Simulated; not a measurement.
# Ir4Se2, PBE: a self-consistent calculation at fixed positions

Program: an electronic-structure code (development build), plane waves with its own PAW datasets. The cell is a known structure type with other elements put in, at an estimated volume. It was generated, and needn't be a real material.

## Input

Lengths are in Å, energies in eV and positions fractional. Keys for the starting density, mixing and convergence are left out.

```yaml
crystal:
  lattice:
    - [0.0, 3.824463, 3.824463]
    - [3.824463, 0.0, 3.824463]
    - [3.824463, 3.824463, 0.0]
  atoms:
    - { symbol: Ir, position: [0.625, 0.625, 0.625] }
    - { symbol: Ir, position: [0.125, 0.625, 0.625] }
    - { symbol: Ir, position: [0.625, 0.625, 0.125] }
    - { symbol: Ir, position: [0.625, 0.125, 0.625] }
    - { symbol: Se, position: [0.0, 0.0, 0.0] }
    - { symbol: Se, position: [0.25, 0.25, 0.25] }
kpoints:
  mp_grid: { grid: [4, 4, 4], shift: [0.0, 0.0, 0.0] }
magnetization:
  spin_polarized: false
scf:
  occupations: { method: methfessel_paxton, width: 0.021 }
  lower_state_search: "off"
hamiltonian:
  pseudopotentials: { kind: paw }
  xc: pbe
basis:
  ecutwfc: 420
```

## Result

- Free energy: -58672.9138 eV per cell, -9778.8190 eV per atom (its zero depends on the PAW datasets)
- Energy extrapolated to zero smearing: -58672.9129 eV per cell
- Valence electrons: 100
- k-points at the start of the run: 8
- Spin: not polarised

Electrons near each atom are the smooth valence density's integral over a sphere (radii in Å: Ir 1.40, Se 1.40). The spheres may overlap, only waves up to 11 Å⁻¹ are summed, and the values aren't ionic charges.

| Atom | Electrons |
|---|---|
| Ir 1 | 15.82 |
| Ir 2 | 15.82 |
| Ir 3 | 15.82 |
| Ir 4 | 15.82 |
| Se 5 | 14.60 |
| Se 6 | 14.60 |

Long-wave Fourier components of the smooth valence density, as its integral over the cell times exp(-iG·r), in electrons:

| h k l | d, Å | Re | Im |
|---|---|---|---|
| 0 0 1 | 4.416 | -5.43 | 5.43 |
| 0 1 0 | 4.416 | -5.43 | 5.43 |
| 1 0 0 | 4.416 | -5.43 | 5.43 |
| 1 1 1 | 4.416 | -5.43 | -5.43 |
| 0 1 -1 | 2.704 | 20.0 | 0.00 |
| 1 0 -1 | 2.704 | 20.0 | 0.00 |
| 1 1 2 | 2.704 | 20.0 | 0.00 |
| 1 2 1 | 2.704 | 20.0 | 0.00 |
| 1 -1 0 | 2.704 | 20.0 | 0.00 |
| 2 1 1 | 2.704 | 20.0 | 0.00 |
| 0 1 2 | 2.306 | 19.0 | 19.0 |
| 0 2 1 | 2.306 | 19.0 | 19.0 |
| 1 0 2 | 2.306 | 19.0 | 19.0 |
| 1 1 -1 | 2.306 | 19.0 | -19.0 |

This state isn't known to be the ground state.
